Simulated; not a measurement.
# Cu2Al2B4, ωPBEh: a self-consistent calculation at fixed positions

Program: an electronic-structure code (development build), plane waves with its own PAW datasets. The cell is a known structure type with other elements put in, at an estimated volume. It was generated, and needn't be a real material.

## Input

Lengths are in Å, energies in eV and positions fractional. Keys for the starting density, mixing and convergence are left out.

```yaml
crystal:
  lattice:
    - [1.42471, 2.46767, 0.0]
    - [-1.42471, 2.46767, 0.0]
    - [0.0, 0.0, 11.259099]
  atoms:
    - { symbol: Cu, position: [0.33333, 0.33334, 0.25] }
    - { symbol: Cu, position: [0.66666, 0.66667, 0.75] }
    - { symbol: Al, position: [0.0, 0.0, 0.0] }
    - { symbol: Al, position: [0.0, 0.0, 0.5] }
    - { symbol: B, position: [0.33333, 0.33334, 0.0859] }
    - { symbol: B, position: [0.66666, 0.66667, 0.5859] }
    - { symbol: B, position: [0.33333, 0.33334, 0.4141] }
    - { symbol: B, position: [0.66667, 0.66667, 0.9141] }
kpoints:
  mp_grid: { grid: [5, 5, 1], shift: [0, 0, 0] }
magnetization:
  spin_polarized: false
scf:
  occupations: { method: fermi_dirac }
hamiltonian:
  pseudopotentials: { kind: paw }
  xc: wpbeh
basis:
  ecutwfc: 420
```

## Result

The hybrid ran on the mesh above. Its free energy and density were then corrected to a 7×7×2 mesh, by adding the change that a PBE run showed between the two meshes.

- Free energy: -14932.9120 eV per cell, -1866.6140 eV per atom (its zero depends on the PAW datasets)
- Valence electrons: 56
- k-points at the start of the run: 5
- Spin: not polarised

Electrons near each atom are the smooth valence density's integral over a sphere (radii in Å: Cu 1.40, Al 1.40, B 1.15). The spheres may overlap, only waves up to 11 Å⁻¹ are summed, and the values aren't ionic charges.

| Atom | Electrons |
|---|---|
| Cu 1 | 18.89 |
| Cu 2 | 18.89 |
| Al 3 | 4.07 |
| Al 4 | 4.07 |
| B 5 | 3.23 |
| B 6 | 3.23 |
| B 7 | 3.23 |
| B 8 | 3.23 |

Long-wave Fourier components of the smooth valence density, as its integral over the cell times exp(-iG·r), in electrons:

| h k l | d, Å | Re | Im |
|---|---|---|---|
| 0 0 2 | 5.630 | -26.4 | 0.00 |
| 0 0 4 | 2.815 | 26.3 | 0.00 |
| 0 1 0 | 2.468 | -14.8 | 0.00 |
| 1 0 0 | 2.468 | -14.8 | 0.00 |
| 1 1 0 | 2.468 | -14.8 | 0.00 |
| 0 1 1 | 2.410 | -24.1 | 0.00 |
| 0 1 -1 | 2.410 | 24.1 | 0.00 |
| 1 0 1 | 2.410 | -24.1 | 0.00 |
| 1 0 -1 | 2.410 | 24.1 | 0.00 |
| 1 1 1 | 2.410 | 24.1 | 0.00 |
| 1 1 -1 | 2.410 | -24.1 | 0.00 |
| 0 1 2 | 2.260 | 11.7 | 0.00 |
| 0 1 -2 | 2.260 | 11.7 | 0.00 |
| 1 0 2 | 2.260 | 11.7 | 0.00 |

This state isn't known to be the ground state.
